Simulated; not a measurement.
# SH, PBE: a self-consistent calculation at fixed positions

Program: an electronic-structure code (development build), plane waves with its own PAW datasets. The system is an isolated atom, molecule or cluster in a periodic box.

## Input

Lengths are in Å, energies in eV and positions fractional. Keys for the starting density, mixing and convergence are left out.

```yaml
crystal:
  lattice:
    - [10.830791, 0.0, 0.0]
    - [0.0, 12.047208, 0.0]
    - [0.0, 0.0, 11.109564]
  atoms:
    - { symbol: S, position: [0.502700156, 0.444641161, 0.484866343], spin: 1.0 }
    - { symbol: H, position: [0.497299844, 0.555358839, 0.515133657] }
kpoints:
  mp_grid: { grid: [1, 1, 1], shift: [0.0, 0.0, 0.0] }
magnetization:
  spin_polarized: true
scf:
  occupations: { method: fermi_dirac }
hamiltonian:
  pseudopotentials: { kind: paw }
  xc: pbe
basis:
  ecutwfc: 420
```

## Result

- Free energy: -916.4457 eV per cell, -458.2229 eV per atom (its zero depends on the PAW datasets)
- Energy extrapolated to zero smearing: -916.3764 eV per cell
- Valence electrons: 7
- k-points at the start of the run: 1
- Spin: collinear
- Total spin moment of the cell: about 1.0 μB

Electrons near each atom are the smooth valence density's integral over a sphere (radii in Å: S 1.32, H 0.66). The spheres may overlap, only waves up to 11 Å⁻¹ are summed, and the values aren't ionic charges. The spin moments are the program's own, from other spheres that don't overlap.

| Atom | Electrons | Spin moment, μB |
|---|---|---|
| S 1 | 5.13 | 0.14 |
| H 2 | 0.72 | -0.01 |

Long-wave Fourier components of the smooth valence density, as its integral over the cell times exp(-iG·r), in electrons:

| h k l | d, Å | Re | Im |
|---|---|---|---|
| 0 1 0 | 12.047 | -6.27 | -1.68 |
| 0 0 1 | 11.110 | -6.54 | -0.46 |
| 1 0 0 | 10.831 | -6.54 | 0.08 |
| 0 1 1 | 8.167 | 5.67 | 1.97 |
| 0 1 -1 | 8.167 | 6.04 | 1.14 |
| 1 1 0 | 8.054 | 5.89 | 1.48 |
| 1 -1 0 | 8.054 | 5.83 | -1.63 |
| 1 0 1 | 7.755 | 6.13 | 0.35 |
| 1 0 -1 | 7.755 | 6.11 | -0.50 |
| 1 1 1 | 6.521 | -5.35 | -1.75 |
| 1 1 -1 | 6.521 | -5.68 | -0.98 |
| 1 -1 1 | 6.521 | -5.63 | 1.12 |
| 1 -1 -1 | 6.521 | -5.27 | 1.88 |
| 0 2 0 | 6.024 | 4.43 | 2.65 |

This state isn't known to be the ground state.
